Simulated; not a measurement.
# Sm2Pt6, PBE: a self-consistent calculation at fixed positions

Program: an electronic-structure code (development build), plane waves with its own PAW datasets. The cell matches entry 2310230 of the Crystallography Open Database, at 1.011 times its volume per atom.

## Input

Lengths are in Å, energies in eV and positions fractional. Keys for the starting density, mixing and convergence are left out.

```yaml
crystal:
  lattice:
    - [4.0784247, 0.0, 0.0]
    - [0.0, 4.0784247, 0.0]
    - [0.0, 0.0, 8.15684941]
  atoms:
    - { symbol: Sm, position: [0.0, 0.0, 0.0] }
    - { symbol: Sm, position: [0.0, 0.0, 0.5] }
    - { symbol: Pt, position: [0.0, 0.5, 0.25] }
    - { symbol: Pt, position: [0.0, 0.5, 0.75] }
    - { symbol: Pt, position: [0.5, 0.0, 0.25] }
    - { symbol: Pt, position: [0.5, 0.0, 0.75] }
    - { symbol: Pt, position: [0.5, 0.5, 0.0] }
    - { symbol: Pt, position: [0.5, 0.5, 0.5] }
kpoints:
  mp_grid: { grid: [5, 5, 3], shift: [0.0, 0.0, 0.0] }
magnetization:
  spin_polarized: true
scf:
  occupations: { method: gaussian, width: 0.0121 }
hamiltonian:
  pseudopotentials: { kind: paw }
  xc: pbe
basis:
  ecutwfc: 420
```

## Result

- Free energy: -91632.3881 eV per cell, -11454.0485 eV per atom (its zero depends on the PAW datasets)
- Energy extrapolated to zero smearing: -91632.3872 eV per cell
- Valence electrons: 140
- k-points at the start of the run: 38 (the crystal's symmetry wasn't imposed)
- Spin: collinear
- Total spin moment of the cell: about 9.8 μB

Electrons near each atom are the smooth valence density's integral over a sphere (radii in Å: Sm 1.40, Pt 1.40). The spheres may overlap, only waves up to 11 Å⁻¹ are summed, and the values aren't ionic charges. The spin moments are the program's own, from other spheres that don't overlap.

| Atom | Electrons | Spin moment, μB |
|---|---|---|
| Sm 1 | 14.05 | 5.14 |
| Sm 2 | 14.05 | 5.14 |
| Pt 3 | 17.05 | -0.12 |
| Pt 4 | 17.05 | -0.12 |
| Pt 5 | 17.05 | -0.12 |
| Pt 6 | 17.05 | -0.12 |
| Pt 7 | 17.05 | -0.12 |
| Pt 8 | 17.05 | -0.12 |

Long-wave Fourier components of the smooth valence density, as its integral over the cell times exp(-iG·r), in electrons:

| h k l | d, Å | Re | Im |
|---|---|---|---|
| 0 0 2 | 4.078 | -4.82 | 0.00 |
| 0 1 0 | 4.078 | -4.82 | 0.00 |
| 1 0 0 | 4.078 | -4.82 | 0.00 |
| 0 1 2 | 2.884 | -4.25 | 0.00 |
| 0 1 -2 | 2.884 | -4.25 | 0.00 |
| 1 0 2 | 2.884 | -4.25 | 0.00 |
| 1 0 -2 | 2.884 | -4.25 | 0.00 |
| 1 1 0 | 2.884 | -4.25 | 0.00 |
| 1 -1 0 | 2.884 | -4.25 | 0.00 |
| 1 1 2 | 2.355 | 62.3 | 0.00 |
| 1 1 -2 | 2.355 | 62.3 | 0.00 |
| 1 -1 2 | 2.355 | 62.3 | 0.00 |
| 1 -1 -2 | 2.355 | 62.3 | 0.00 |
| 0 0 4 | 2.039 | 49.9 | 0.00 |

This state isn't known to be the ground state. An open f shell has many self-consistent states, and a run often ends in a higher one.
